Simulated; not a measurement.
# I2Sb2Se4Mn2, r2SCAN: a self-consistent calculation at fixed positions

Program: an electronic-structure code (development build), plane waves with its own PAW datasets. The cell is a slab in vacuum. It was generated, and needn't be a real material.

## Input

Lengths are in Å, energies in eV and positions fractional. Keys for the starting density, mixing and convergence are left out.

```yaml
crystal:
  lattice:
    - [6.913682, 0.0, 0.0]
    - [-0.083743, 10.125373, 0.0]
    - [0.0, 0.0, 19.77595512]
  atoms:
    - { symbol: I, position: [0.568868, 0.927472, 0.57018511] }
    - { symbol: I, position: [0.290717, 0.051146, 0.44322778] }
    - { symbol: Sb, position: [0.443314, 0.299721, 0.55727182] }
    - { symbol: Sb, position: [0.37215, 0.656223, 0.43656464] }
    - { symbol: Se, position: [0.038137, 0.77029, 0.4930205] }
    - { symbol: Se, position: [0.761676, 0.26091, 0.47445368] }
    - { symbol: Se, position: [0.548371, 0.540176, 0.55805288] }
    - { symbol: Se, position: [0.283242, 0.463399, 0.42981489] }
    - { symbol: Mn, position: [0.881076, 0.469126, 0.50700115], spin: 4.5 }
    - { symbol: Mn, position: [0.902244, 0.96213, 0.49054418], spin: 4.5 }
kpoints:
  mp_grid: { grid: [3, 2, 1], shift: [0.0, 0.0, 0.0] }
magnetization:
  spin_polarized: true
scf:
  occupations: { method: fermi_dirac }
hamiltonian:
  pseudopotentials: { kind: paw }
  xc: r2scan
efield:
  axis: 3
  dipole_correction: true
basis:
  ecutwfc: 500
```

## Result

- Free energy: -57772.5701 eV per cell, -5777.2570 eV per atom (its zero depends on the PAW datasets)
- Energy extrapolated to zero smearing: -57772.4858 eV per cell
- Valence electrons: 158
- k-points at the start of the run: 4
- Spin: collinear
- Total spin moment of the cell: about 8.4 μB

Electrons near each atom are the smooth valence density's integral over a sphere (radii in Å: I 1.40, Sb 1.40, Se 1.40, Mn 1.40). The spheres may overlap, only waves up to 11 Å⁻¹ are summed, and the values aren't ionic charges. The spin moments are the program's own, from other spheres that don't overlap.

| Atom | Electrons | Spin moment, μB |
|---|---|---|
| I 1 | 15.06 | -0.06 |
| I 2 | 15.04 | -0.13 |
| Sb 3 | 12.88 | -0.15 |
| Sb 4 | 13.39 | -0.01 |
| Se 5 | 15.13 | -0.05 |
| Se 6 | 14.99 | -0.03 |
| Se 7 | 15.05 | 0.01 |
| Se 8 | 15.49 | 0.00 |
| Mn 9 | 13.80 | 4.19 |
| Mn 10 | 13.99 | 3.86 |

Long-wave Fourier components of the smooth valence density, as its integral over the cell times exp(-iG·r), in electrons:

| h k l | d, Å | Re | Im |
|---|---|---|---|
| 0 0 1 | 19.776 | -148 | -3.79 |
| 0 1 0 | 10.125 | -11.4 | 1.24 |
| 0 0 2 | 9.888 | 122 | 7.16 |
| 0 1 1 | 9.013 | 10.3 | 1.00 |
| 0 1 -1 | 9.013 | 10.5 | -3.14 |
| 0 1 2 | 7.074 | -7.39 | -2.03 |
| 0 1 -2 | 7.074 | -7.77 | 3.40 |
| 1 0 0 | 6.913 | -19.8 | -4.05 |
| 0 0 3 | 6.592 | -86.3 | -9.77 |
| 1 0 1 | 6.526 | -0.07 | -8.32 |
| 1 0 -1 | 6.526 | 30.7 | 11.8 |
| 1 -1 0 | 5.732 | 2.41 | -4.95 |
| 1 1 0 | 5.688 | 21.3 | 15.0 |
| 1 0 2 | 5.666 | 23.9 | 22.6 |

This state isn't known to be the ground state.
